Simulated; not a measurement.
# Ga2Pr, PBEsol: a self-consistent calculation at fixed positions

Program: an electronic-structure code (development build), plane waves with its own PAW datasets. The cell matches entry 1523114 of the Crystallography Open Database, at 0.997 times its volume per atom.

## Input

Lengths are in Å, energies in eV and positions fractional. Keys for the starting density, mixing and convergence are left out.

```yaml
crystal:
  lattice:
    - [4.27624882, 0.0, 0.0]
    - [-2.13812441, 3.70334138, 0.0]
    - [0.0, 0.0, 4.28224356]
  atoms:
    - { symbol: Ga, position: [0.3333, 0.6667, 0.5] }
    - { symbol: Ga, position: [0.6666, 0.3333, 0.5] }
    - { symbol: Pr, position: [0.0, 0.0, 0.0] }
kpoints:
  mp_grid: { grid: [5, 5, 4], shift: [0.0, 0.0, 0.0] }
magnetization:
  spin_polarized: false
scf:
  occupations: { method: methfessel_paxton, width: 0.0115 }
  lower_state_search: "off"
hamiltonian:
  pseudopotentials: { kind: paw }
  xc: pbesol
basis:
  ecutwfc: 420
```

## Result

- Free energy: -14329.0224 eV per cell, -4776.3408 eV per atom (its zero depends on the PAW datasets)
- Energy extrapolated to zero smearing: -14329.0222 eV per cell
- Valence electrons: 39
- k-points at the start of the run: 27
- Spin: not polarised

Electrons near each atom are the smooth valence density's integral over a sphere (radii in Å: Ga 1.40, Pr 1.40). The spheres may overlap, only waves up to 11 Å⁻¹ are summed, and the values aren't ionic charges.

| Atom | Electrons |
|---|---|
| Ga 1 | 12.26 |
| Ga 2 | 12.26 |
| Pr 3 | 10.38 |

Long-wave Fourier components of the smooth valence density, as its integral over the cell times exp(-iG·r), in electrons:

| h k l | d, Å | Re | Im |
|---|---|---|---|
| 0 0 1 | 4.282 | -13.1 | 0.00 |
| 0 1 0 | 3.703 | -2.95 | 0.00 |
| 1 0 0 | 3.703 | -2.95 | 0.00 |
| 1 -1 0 | 3.703 | -2.95 | 0.00 |
| 0 1 1 | 2.801 | 13.7 | 0.00 |
| 0 1 -1 | 2.801 | 13.7 | 0.00 |
| 1 0 1 | 2.801 | 13.7 | 0.00 |
| 1 0 -1 | 2.801 | 13.7 | 0.00 |
| 1 -1 1 | 2.801 | 13.7 | 0.00 |
| 1 -1 -1 | 2.801 | 13.7 | 0.00 |
| 0 0 2 | 2.141 | 17.4 | 0.00 |
| 1 1 0 | 2.138 | 17.4 | 0.00 |
| 1 -2 0 | 2.138 | 17.4 | 0.00 |
| 2 -1 0 | 2.138 | 17.4 | 0.01 |

This state isn't known to be the ground state.
